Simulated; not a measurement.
# Na2Ba4Re2O12, r2SCAN: a self-consistent calculation at fixed positions

Program: an electronic-structure code (development build), plane waves with its own PAW datasets. The cell is strained, with displaced atoms. It was generated, and needn't be a real material.

## Input

Lengths are in Å, energies in eV and positions fractional. Keys for the starting density, mixing and convergence are left out.

```yaml
crystal:
  lattice:
    - [-4.441692, 8.312188, 4.256184]
    - [4.105977, -0.018087, 3.956642]
    - [4.147731, 4.039034, -0.059841]
  atoms:
    - { symbol: Na, position: [0.251656, 0.740202, 0.501672] }
    - { symbol: Na, position: [0.752685, 0.252322, 0.480571] }
    - { symbol: Ba, position: [0.12854, 0.377125, 0.240899] }
    - { symbol: Ba, position: [0.623796, 0.8846, 0.247157] }
    - { symbol: Ba, position: [0.373094, 0.122531, 0.760005] }
    - { symbol: Ba, position: [0.876887, 0.623288, 0.755909] }
    - { symbol: Re, position: [0.996729, 0.992738, 0.004684] }
    - { symbol: Re, position: [0.495928, 0.496023, 0.009019] }
    - { symbol: O, position: [0.386434, 0.619167, 0.227392] }
    - { symbol: O, position: [0.891153, 0.109455, 0.218475] }
    - { symbol: O, position: [0.110234, 0.886426, 0.231845] }
    - { symbol: O, position: [0.609445, 0.385904, 0.226244] }
    - { symbol: O, position: [0.105914, 0.891924, 0.776909] }
    - { symbol: O, position: [0.613777, 0.378958, 0.780216] }
    - { symbol: O, position: [0.381269, 0.613085, 0.781424] }
    - { symbol: O, position: [0.88656, 0.113435, 0.779709] }
    - { symbol: O, position: [0.112953, 0.338712, 0.76949] }
    - { symbol: O, position: [0.613762, 0.83986, 0.765073] }
    - { symbol: O, position: [0.384057, 0.163904, 0.213731] }
    - { symbol: O, position: [0.889625, 0.667415, 0.21179] }
kpoints:
  mp_grid: { grid: [2, 4, 4], shift: [0.5, 0.0, 0.5] }
magnetization:
  spin_polarized: false
scf:
  occupations: { method: fermi_dirac }
  lower_state_search: "off"
hamiltonian:
  pseudopotentials: { kind: paw }
  xc: r2scan
basis:
  ecutwfc: 500
```

## Result

- Free energy: -55438.5383 eV per cell, -2771.9269 eV per atom (its zero depends on the PAW datasets)
- Energy extrapolated to zero smearing: -55438.5383 eV per cell
- Valence electrons: 160
- k-points at the start of the run: 16
- Spin: not polarised

Electrons near each atom are the smooth valence density's integral over a sphere (radii in Å: Na 1.40, Ba 1.40, Re 1.40, O 0.95). The spheres may overlap, only waves up to 11 Å⁻¹ are summed, and the values aren't ionic charges.

| Atom | Electrons |
|---|---|
| Na 1 | 8.69 |
| Na 2 | 8.63 |
| Ba 3 | 7.35 |
| Ba 4 | 7.35 |
| Ba 5 | 7.35 |
| Ba 6 | 7.35 |
| Re 7 | 15.66 |
| Re 8 | 15.18 |
| O 9 | 5.75 |
| O 10 | 5.81 |
| O 11 | 5.78 |
| O 12 | 5.80 |
| O 13 | 5.79 |
| O 14 | 5.72 |
| O 15 | 5.77 |
| O 16 | 5.81 |
| O 17 | 5.78 |
| O 18 | 5.76 |
| O 19 | 5.81 |
| O 20 | 5.87 |

Long-wave Fourier components of the smooth valence density, as the integral over the cell of the density times exp(-iG·r), in electrons:

| h k l | d, Å | Re | Im |
|---|---|---|---|
| 1 0 0 | 9.848 | 0.61 | -0.63 |
| 0 1 1 | 4.944 | -0.04 | -0.46 |
| 2 0 0 | 4.924 | 17.4 | 1.51 |
| 1 0 1 | 4.907 | 0.76 | 0.61 |
| 0 1 0 | 4.834 | 0.28 | -0.06 |
| 0 0 1 | 4.756 | 18.9 | -1.55 |
| 1 -1 0 | 4.691 | 16.3 | 0.51 |
| 1 1 1 | 4.668 | 16.1 | -0.59 |
| 1 -1 -1 | 4.205 | 36.1 | -1.23 |
| 2 0 1 | 4.100 | 36.0 | 1.97 |
| 1 1 0 | 4.057 | 36.1 | 2.54 |
| 1 0 -1 | 3.849 | -0.28 | -0.56 |
| 2 -1 0 | 3.815 | 2.11 | -0.94 |
| 2 1 1 | 3.740 | 0.45 | 1.25 |

This state isn't known to be the ground state.
